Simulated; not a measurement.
# Ga3O4F3C, PBE: a self-consistent calculation at fixed positions

Program: an electronic-structure code (development build), plane waves with its own PAW datasets. The cell is a known structure type with other elements put in, at an estimated volume. It was generated, and needn't be a real material.

## Input

Lengths are in Å, energies in eV and positions fractional. Keys for the starting density, mixing and convergence are left out.

```yaml
crystal:
  lattice:
    - [5.54211, 3.199735, 1.459839]
    - [-5.54211, 3.199735, 1.459839]
    - [0.0, -6.399479, 1.459839]
  atoms:
    - { symbol: Ga, position: [0.6333, 0.6295, 0.2732] }
    - { symbol: Ga, position: [0.2732, 0.6333, 0.6295] }
    - { symbol: Ga, position: [0.6295, 0.2732, 0.6333] }
    - { symbol: O, position: [0.183, 0.181, 0.978] }
    - { symbol: O, position: [0.978, 0.183, 0.181] }
    - { symbol: O, position: [0.181, 0.978, 0.183] }
    - { symbol: F, position: [0.363, 0.488, 0.824] }
    - { symbol: F, position: [0.824, 0.363, 0.488] }
    - { symbol: F, position: [0.488, 0.824, 0.363] }
    - { symbol: O, position: [0.648, 0.648, 0.648] }
    - { symbol: C, position: [0.0, 0.0, 0.0] }
kpoints:
  mp_grid: { grid: [5, 5, 5], shift: [0.0, 0.0, 0.0] }
magnetization:
  spin_polarized: false
scf:
  occupations: { method: fermi_dirac }
  lower_state_search: "off"
hamiltonian:
  pseudopotentials: { kind: paw }
  xc: pbe
basis:
  ecutwfc: 420
```

## Result

- Free energy: -16289.4796 eV per cell, -1480.8618 eV per atom (its zero depends on the PAW datasets)
- Energy extrapolated to zero smearing: -16289.4096 eV per cell
- Valence electrons: 88
- k-points at the start of the run: 23
- Spin: not polarised

Electrons near each atom are the smooth valence density's integral over a sphere (radii in Å: Ga 1.40, O 0.95, F 0.96, C 1.06). The spheres may overlap, only waves up to 11 Å⁻¹ are summed, and the values aren't ionic charges.

| Atom | Electrons |
|---|---|
| Ga 1 | 11.83 |
| Ga 2 | 11.83 |
| Ga 3 | 11.83 |
| O 4 | 5.80 |
| O 5 | 5.80 |
| O 6 | 5.80 |
| F 7 | 6.68 |
| F 8 | 6.68 |
| F 9 | 6.68 |
| O 10 | 5.63 |
| C 11 | 5.11 |

Long-wave Fourier components of the smooth valence density, as its integral over the cell times exp(-iG·r), in electrons:

| h k l | d, Å | Re | Im |
|---|---|---|---|
| 0 1 -1 | 5.542 | 9.44 | 8.18 |
| 1 0 -1 | 5.542 | 9.44 | -8.18 |
| 1 -1 0 | 5.542 | 9.44 | 8.18 |
| 0 0 1 | 3.984 | -13.7 | 0.68 |
| 0 1 0 | 3.984 | -13.7 | 0.68 |
| 1 0 0 | 3.984 | -13.7 | 0.68 |
| 1 -1 1 | 3.235 | 20.7 | -9.48 |
| 1 -1 -1 | 3.235 | 20.7 | 9.48 |
| 1 1 -1 | 3.235 | 20.7 | -9.48 |
| 1 1 -2 | 3.200 | -9.97 | 21.7 |
| 1 -2 1 | 3.200 | -9.97 | 21.7 |
| 2 -1 -1 | 3.200 | -9.97 | -21.7 |
| 0 1 -2 | 2.794 | 11.5 | -13.7 |
| 1 0 -2 | 2.794 | 11.0 | 2.00 |

This state isn't known to be the ground state.
